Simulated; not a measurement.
# NaBrS3, PBE: a self-consistent calculation at fixed positions

Program: an electronic-structure code (development build), plane waves with its own PAW datasets. The cell is a known structure type with other elements put in, at an estimated volume. It was generated, and needn't be a real material.

## Input

Lengths are in Å, energies in eV and positions fractional. Keys for the starting density, mixing and convergence are left out.

```yaml
crystal:
  lattice:
    - [3.28609, 1.897222, 2.974965]
    - [-3.28609, 1.897222, 2.974965]
    - [0.0, -3.794454, 2.974965]
  atoms:
    - { symbol: Na, position: [0.0, 0.0, 0.0] }
    - { symbol: Br, position: [0.483, 0.483, 0.483] }
    - { symbol: S, position: [0.544, 0.116, 0.544] }
    - { symbol: S, position: [0.544, 0.544, 0.116] }
    - { symbol: S, position: [0.116, 0.544, 0.544] }
kpoints:
  mp_grid: { grid: [4, 4, 4], shift: [0.5, 0.5, 0.5] }
magnetization:
  spin_polarized: false
scf:
  occupations: { method: cold, width: 0.014 }
  lower_state_search: "off"
hamiltonian:
  pseudopotentials: { kind: paw }
  xc: pbe
basis:
  ecutwfc: 420
```

## Result

- Free energy: -6966.1662 eV per cell, -1393.2332 eV per atom (its zero depends on the PAW datasets)
- Energy extrapolated to zero smearing: -6966.1662 eV per cell
- Valence electrons: 34
- k-points at the start of the run: 10
- Spin: not polarised

Electrons near each atom are the smooth valence density's integral over a sphere (radii in Å: Na 1.40, Br 1.40, S 1.32). The spheres may overlap, only waves up to 11 Å⁻¹ are summed, and the values aren't ionic charges.

| Atom | Electrons |
|---|---|
| Na 1 | 8.10 |
| Br 2 | 8.39 |
| S 3 | 6.01 |
| S 4 | 6.01 |
| S 5 | 6.01 |

Long-wave Fourier components of the smooth valence density, as its integral over the cell times exp(-iG·r), in electrons:

| h k l | d, Å | Re | Im |
|---|---|---|---|
| 0 1 0 | 4.799 | -2.11 | -1.07 |
| 0 0 1 | 4.799 | -2.11 | -1.07 |
| 1 0 0 | 4.799 | -2.11 | -1.07 |
| 0 1 1 | 3.512 | 9.57 | 4.71 |
| 1 1 0 | 3.512 | 9.57 | 4.71 |
| 1 0 1 | 3.512 | 9.57 | 4.71 |
| 1 -1 0 | 3.286 | 7.33 | 0.00 |
| 0 1 -1 | 3.286 | 7.33 | 0.00 |
| 1 0 -1 | 3.286 | 7.33 | 0.00 |
| 1 1 1 | 2.975 | 6.17 | -8.29 |
| 1 1 -1 | 2.711 | 9.55 | -2.80 |
| 1 -1 1 | 2.711 | 9.55 | -2.80 |
| 1 -1 -1 | 2.711 | 9.55 | 2.80 |
| 0 2 0 | 2.399 | 10.4 | -3.13 |

This state isn't known to be the ground state.
